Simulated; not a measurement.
# PrSi2Ru2, revPBE: a self-consistent calculation at fixed positions

Program: an electronic-structure code (development build), plane waves with its own PAW datasets. The cell is a known structure type with other elements put in, at an estimated volume. It was generated, and needn't be a real material.

## Input

Lengths are in Å, energies in eV and positions fractional. Keys for the starting density, mixing and convergence are left out.

```yaml
crystal:
  lattice:
    - [0.0, 4.29889094, 0.0]
    - [4.29889094, 0.0, 0.0]
    - [2.14944598, 2.14944598, -4.89424135]
  atoms:
    - { symbol: Pr, position: [0.0, 0.0, 0.0] }
    - { symbol: Si, position: [0.378, 0.378, 0.244] }
    - { symbol: Si, position: [0.622, 0.622, 0.756] }
    - { symbol: Ru, position: [0.75, 0.25, 0.5] }
    - { symbol: Ru, position: [0.25, 0.75, 0.5] }
kpoints:
  mp_grid: { grid: [5, 5, 4], shift: [0.5, 0.5, 0.5] }
magnetization:
  spin_polarized: false
scf:
  occupations: { method: fermi_dirac }
  lower_state_search: "off"
hamiltonian:
  pseudopotentials: { kind: paw }
  xc: revpbe
basis:
  ecutwfc: 420
```

## Result

- Free energy: -19989.0218 eV per cell, -3997.8044 eV per atom (its zero depends on the PAW datasets)
- Energy extrapolated to zero smearing: -19988.8117 eV per cell
- Valence electrons: 53
- k-points at the start of the run: 30
- Spin: not polarised

Electrons near each atom are the smooth valence density's integral over a sphere (radii in Å: Pr 1.40, Si 1.40, Ru 1.40). The spheres may overlap, only waves up to 11 Å⁻¹ are summed, and the values aren't ionic charges.

| Atom | Electrons |
|---|---|
| Pr 1 | 10.36 |
| Si 2 | 3.70 |
| Si 3 | 3.70 |
| Ru 4 | 15.21 |
| Ru 5 | 15.21 |

Long-wave Fourier components of the smooth valence density, as its integral over the cell times exp(-iG·r), in electrons:

| h k l | d, Å | Re | Im |
|---|---|---|---|
| 0 0 1 | 4.894 | -17.0 | 0.00 |
| 0 1 1 | 3.936 | 4.90 | 0.00 |
| 1 0 1 | 3.936 | 4.90 | 0.00 |
| 0 1 0 | 3.936 | 4.90 | 0.00 |
| 1 0 0 | 3.936 | 4.90 | 0.00 |
| 1 1 1 | 3.040 | -11.7 | 0.00 |
| 1 -1 0 | 3.040 | -11.7 | 0.00 |
| 0 1 2 | 2.599 | 5.25 | 0.00 |
| 1 0 2 | 2.599 | 5.25 | 0.00 |
| 0 1 -1 | 2.599 | 5.25 | 0.00 |
| 1 0 -1 | 2.599 | 5.25 | 0.00 |
| 1 1 2 | 2.582 | 20.9 | 0.00 |
| 1 1 0 | 2.582 | 20.9 | 0.00 |
| 1 -1 1 | 2.582 | 20.9 | 0.00 |

This state isn't known to be the ground state.
